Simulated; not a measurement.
# BiKO6Li6, r2SCAN: a self-consistent calculation at fixed positions

Program: an electronic-structure code (development build), plane waves with its own PAW datasets. The cell is a slab in vacuum. It was generated, and needn't be a real material.

## Input

Lengths are in Å, energies in eV and positions fractional. Keys for the starting density, mixing and convergence are left out.

```yaml
crystal:
  lattice:
    - [5.278412, 0.0, 0.0]
    - [-1.018115, 5.185675, 0.0]
    - [0.0, 0.0, 13.268421]
  atoms:
    - { symbol: Bi, position: [0.891057, 0.900405, 0.160633] }
    - { symbol: K, position: [0.274441, 0.270722, 0.351821] }
    - { symbol: O, position: [0.107268, 0.740314, 0.266359] }
    - { symbol: O, position: [0.200325, 0.20053, 0.127279] }
    - { symbol: O, position: [0.742093, 0.105652, 0.268877] }
    - { symbol: O, position: [0.686032, 0.052715, 0.055579] }
    - { symbol: O, position: [0.052882, 0.681699, 0.054227] }
    - { symbol: O, position: [0.597322, 0.600319, 0.197298] }
    - { symbol: Li, position: [0.554375, 0.242801, 0.161631] }
    - { symbol: Li, position: [0.811682, 0.463953, 0.290998] }
    - { symbol: Li, position: [0.326565, 0.980671, 0.030216] }
    - { symbol: Li, position: [0.240491, 0.544153, 0.158534] }
    - { symbol: Li, position: [0.983919, 0.316546, 0.027512] }
    - { symbol: Li, position: [0.47561, 0.812884, 0.293789] }
kpoints:
  mp_grid: { grid: [4, 4, 1], shift: [0.5, 0.5, 0.0] }
magnetization:
  spin_polarized: false
scf:
  occupations: { method: fermi_dirac, width: 0.1315 }
  lower_state_search: "off"
hamiltonian:
  pseudopotentials: { kind: paw }
  xc: r2scan
basis:
  ecutwfc: 500
```

## Result

- Free energy: -18602.3976 eV per cell, -1328.7427 eV per atom (its zero depends on the PAW datasets)
- Energy extrapolated to zero smearing: -18602.3952 eV per cell
- Valence electrons: 78
- k-points at the start of the run: 8
- Spin: not polarised

Electrons near each atom are the smooth valence density's integral over a sphere (radii in Å: Bi 1.40, K 1.40, O 0.95, Li 1.40). The spheres may overlap, only waves up to 11 Å⁻¹ are summed, and the values aren't ionic charges.

| Atom | Electrons |
|---|---|
| Bi 1 | 13.34 |
| K 2 | 7.83 |
| O 3 | 5.71 |
| O 4 | 5.77 |
| O 5 | 5.75 |
| O 6 | 5.74 |
| O 7 | 5.69 |
| O 8 | 5.78 |
| Li 9 | 4.08 |
| Li 10 | 3.72 |
| Li 11 | 3.56 |
| Li 12 | 4.18 |
| Li 13 | 3.56 |
| Li 14 | 3.71 |

Long-wave Fourier components of the smooth valence density, as its integral over the cell times exp(-iG·r), in electrons:

| h k l | d, Å | Re | Im |
|---|---|---|---|
| 0 0 1 | 13.268 | 26.1 | -56.5 |
| 0 0 2 | 6.634 | -16.9 | -22.4 |
| 0 1 0 | 5.186 | 10.5 | 1.42 |
| 1 0 0 | 5.179 | 10.0 | 2.18 |
| 0 1 1 | 4.830 | 9.99 | -1.35 |
| 0 1 -1 | 4.830 | 5.39 | 10.8 |
| 1 0 1 | 4.825 | 10.8 | -0.66 |
| 1 0 -1 | 4.825 | 4.87 | 10.5 |
| 0 0 3 | 4.423 | -0.93 | -2.92 |
| 0 1 2 | 4.086 | 8.41 | -11.9 |
| 0 1 -2 | 4.086 | -5.21 | 2.44 |
| 1 0 2 | 4.083 | 8.98 | -12.2 |
| 1 0 -2 | 4.083 | -5.09 | 2.05 |
| 1 -1 0 | 4.079 | 6.28 | 0.91 |

This state isn't known to be the ground state.
